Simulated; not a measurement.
# LuO6RuBa2, a composed functional: a self-consistent calculation at fixed positions

Program: an electronic-structure code (development build), plane waves with its own PAW datasets. The cell matches entry 1529602 of the Crystallography Open Database, at 1.040 times its volume per atom.

## Input

Lengths are in Å, energies in eV and positions fractional. Keys for the starting density, mixing and convergence are left out.

```yaml
crystal:
  lattice:
    - [0.0, 4.19057222, 4.19057222]
    - [4.19057222, 0.0, 4.19057222]
    - [4.19057222, 4.19057222, 0.0]
  atoms:
    - { symbol: Lu, position: [0.0, 0.0, 0.0] }
    - { symbol: O, position: [0.7369, 0.2631, 0.2631] }
    - { symbol: O, position: [0.2631, 0.7369, 0.2631] }
    - { symbol: O, position: [0.2631, 0.7369, 0.7369] }
    - { symbol: O, position: [0.7369, 0.2631, 0.7369] }
    - { symbol: O, position: [0.2631, 0.2631, 0.7369] }
    - { symbol: O, position: [0.7369, 0.7369, 0.2631] }
    - { symbol: Ru, position: [0.5, 0.5, 0.5] }
    - { symbol: Ba, position: [0.25, 0.25, 0.25] }
    - { symbol: Ba, position: [0.75, 0.75, 0.75] }
kpoints:
  mp_grid: { grid: [4, 4, 4], shift: [0.0, 0.0, 0.0] }
magnetization:
  spin_polarized: false
scf:
  occupations: { method: fermi_dirac }
  lower_state_search: "off"
hamiltonian:
  pseudopotentials: { kind: paw }
  xc: { exchange: { b88: 0.44, pbe: 0.56 }, correlation: pbe }
basis:
  ecutwfc: 420
```

## Result

- Free energy: -35970.8289 eV per cell, -3597.0829 eV per atom (its zero depends on the PAW datasets)
- Energy extrapolated to zero smearing: -35970.7031 eV per cell
- Valence electrons: 97
- k-points at the start of the run: 8
- Spin: not polarised

Electrons near each atom are the smooth valence density's integral over a sphere (radii in Å: Lu 1.40, O 0.95, Ru 1.40, Ba 1.40). The spheres may overlap, only waves up to 11 Å⁻¹ are summed, and the values aren't ionic charges.

| Atom | Electrons |
|---|---|
| Lu 1 | 23.20 |
| O 2 | 5.66 |
| O 3 | 5.66 |
| O 4 | 5.66 |
| O 5 | 5.66 |
| O 6 | 5.66 |
| O 7 | 5.66 |
| Ru 8 | 15.66 |
| Ba 9 | 7.35 |
| Ba 10 | 7.35 |

Long-wave Fourier components of the smooth valence density, as its integral over the cell times exp(-iG·r), in electrons:

| h k l | d, Å | Re | Im |
|---|---|---|---|
| 0 0 1 | 4.839 | 5.68 | 0.00 |
| 0 1 0 | 4.839 | 5.68 | 0.00 |
| 1 0 0 | 4.839 | 5.68 | 0.00 |
| 1 1 1 | 4.839 | 5.68 | 0.00 |
| 0 1 1 | 4.191 | 31.6 | 0.00 |
| 1 0 1 | 4.191 | 31.6 | 0.00 |
| 1 1 0 | 4.191 | 31.6 | 0.00 |
| 0 1 -1 | 2.963 | 24.4 | 0.00 |
| 1 0 -1 | 2.963 | 24.4 | 0.00 |
| 1 1 2 | 2.963 | 24.4 | 0.00 |
| 1 2 1 | 2.963 | 24.4 | 0.00 |
| 1 -1 0 | 2.963 | 24.4 | 0.00 |
| 2 1 1 | 2.963 | 24.4 | 0.00 |
| 0 1 2 | 2.527 | 8.13 | 0.00 |

This state isn't known to be the ground state.
